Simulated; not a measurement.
# Cu2Br2, r2SCAN0: a self-consistent calculation at fixed positions

Program: an electronic-structure code (development build), plane waves with its own PAW datasets. The cell is strained, with displaced atoms. It was generated, and needn't be a real material.

## Input

Lengths are in Å, energies in eV and positions fractional. Keys for the starting density, mixing and convergence are left out.

```yaml
crystal:
  lattice:
    - [2.150271, 3.638012, -0.0092]
    - [-2.0078, 3.555756, -0.048616]
    - [0.064658, -0.054757, 6.758977]
  atoms:
    - { symbol: Cu, position: [0.270498, 0.328434, 0.989484], spin: 1.0 }
    - { symbol: Cu, position: [0.620846, 0.594612, 0.484732], spin: 1.0 }
    - { symbol: Br, position: [0.321037, 0.324676, 0.365971], spin: 0.0 }
    - { symbol: Br, position: [0.64592, 0.66638, 0.876495], spin: 0.0 }
kpoints:
  mp_grid: { grid: [3, 3, 2], shift: [0, 0, 0] }
magnetization:
  spin_polarized: true
scf:
  occupations: { method: fermi_dirac }
hamiltonian:
  pseudopotentials: { kind: paw }
  xc: r2scan0
basis:
  ecutwfc: 500
```

## Result

The hybrid ran on the mesh above. Its free energy and density were then corrected to a 5×5×3 mesh, by adding the change that an r2SCAN run showed between the two meshes.

- Free energy: -18844.5976 eV per cell, -4711.1494 eV per atom (its zero depends on the PAW datasets)
- Valence electrons: 52
- k-points at the start of the run: 10
- Spin: collinear, with every site's spin moment under 0.01 μB

Electrons near each atom are the smooth valence density's integral over a sphere (radii in Å: Cu 1.40, Br 1.40). The spheres may overlap, only waves up to 11 Å⁻¹ are summed, and the values aren't ionic charges.

| Atom | Electrons |
|---|---|
| Cu 1 | 18.36 |
| Cu 2 | 18.42 |
| Br 3 | 6.27 |
| Br 4 | 6.18 |

Long-wave Fourier components of the smooth valence density, as the integral over the cell of the density times exp(-iG·r), in electrons:

| h k l | d, Å | Re | Im |
|---|---|---|---|
| 0 0 1 | 6.757 | 0.34 | -0.80 |
| 1 0 0 | 3.661 | -17.5 | -5.21 |
| 1 1 0 | 3.594 | -13.1 | -6.65 |
| 0 1 0 | 3.537 | -23.8 | -5.12 |
| 0 0 2 | 3.379 | 29.9 | 11.9 |
| 1 0 1 | 3.231 | 6.52 | -20.9 |
| 1 0 -1 | 3.207 | 10.4 | -22.0 |
| 1 1 -1 | 3.196 | -17.0 | 20.1 |
| 0 1 -1 | 3.166 | 7.41 | -18.4 |
| 1 1 1 | 3.152 | -13.1 | 19.0 |
| 0 1 1 | 3.102 | 2.91 | -17.0 |
| 1 0 2 | 2.494 | -11.0 | -7.93 |
| 1 1 -2 | 2.483 | -9.51 | -2.63 |
| 0 1 -2 | 2.474 | -17.2 | 0.52 |

This state isn't known to be the ground state.
